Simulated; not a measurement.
# Cl8Pa2, PBE: a self-consistent calculation at fixed positions

Program: an electronic-structure code (development build), plane waves with its own PAW datasets. The cell matches entry 4031206 of the Crystallography Open Database, at 1.012 times its volume per atom.

## Input

Lengths are in Å, energies in eV and positions fractional. Keys for the starting density, mixing and convergence are left out.

```yaml
crystal:
  lattice:
    - [-4.205777, 4.205777, 3.755929]
    - [4.205777, -4.205777, 3.755929]
    - [4.205777, 4.205777, -3.755929]
  atoms:
    - { symbol: Cl, position: [0.352, 0.795, 0.557] }
    - { symbol: Cl, position: [0.795, 0.738, 0.443] }
    - { symbol: Cl, position: [0.738, 0.795, 0.943] }
    - { symbol: Cl, position: [0.795, 0.352, 0.057] }
    - { symbol: Cl, position: [0.648, 0.205, 0.443] }
    - { symbol: Cl, position: [0.205, 0.648, 0.943] }
    - { symbol: Cl, position: [0.262, 0.205, 0.057] }
    - { symbol: Cl, position: [0.205, 0.262, 0.557] }
    - { symbol: Pa, position: [0.125, 0.875, 0.25] }
    - { symbol: Pa, position: [0.875, 0.125, 0.75] }
kpoints:
  mp_grid: { grid: [3, 3, 3], shift: [0.0, 0.0, 0.0] }
magnetization:
  spin_polarized: false
scf:
  occupations: { method: fermi_dirac }
  lower_state_search: "off"
hamiltonian:
  pseudopotentials: { kind: paw }
  xc: pbe
basis:
  ecutwfc: 420
```

## Result

- Free energy: -35950.1872 eV per cell, -3595.0187 eV per atom (its zero depends on the PAW datasets)
- Energy extrapolated to zero smearing: -35949.8987 eV per cell
- Valence electrons: 82
- k-points at the start of the run: 6
- Spin: not polarised

Electrons near each atom are the smooth valence density's integral over a sphere (radii in Å: Cl 1.28, Pa 1.40). The spheres may overlap, only waves up to 11 Å⁻¹ are summed, and the values aren't ionic charges.

| Atom | Electrons |
|---|---|
| Cl 1 | 6.25 |
| Cl 2 | 6.25 |
| Cl 3 | 6.25 |
| Cl 4 | 6.25 |
| Cl 5 | 6.25 |
| Cl 6 | 6.25 |
| Cl 7 | 6.25 |
| Cl 8 | 6.25 |
| Pa 9 | 9.62 |
| Pa 10 | 9.62 |

Long-wave Fourier components of the smooth valence density, as its integral over the cell times exp(-iG·r), in electrons:

| h k l | d, Å | Re | Im |
|---|---|---|---|
| 0 1 0 | 5.603 | 11.7 | 0.00 |
| 0 1 -1 | 5.603 | -11.7 | 0.00 |
| 1 0 0 | 5.603 | 11.7 | 0.00 |
| 1 0 -1 | 5.603 | 11.7 | 0.00 |
| 1 -1 1 | 4.206 | -19.2 | 0.00 |
| 1 -1 -1 | 4.206 | 19.2 | 0.00 |
| 0 1 1 | 3.364 | -0.92 | 0.00 |
| 0 1 -2 | 3.364 | 0.92 | 0.00 |
| 1 0 1 | 3.364 | 0.92 | 0.00 |
| 1 0 -2 | 3.364 | 0.92 | 0.00 |
| 1 -2 0 | 3.364 | 0.92 | 0.00 |
| 1 -2 1 | 3.364 | 0.92 | 0.00 |
| 2 -1 -1 | 3.364 | -0.92 | 0.00 |
| 2 -1 0 | 3.364 | 0.92 | 0.00 |

This state isn't known to be the ground state.
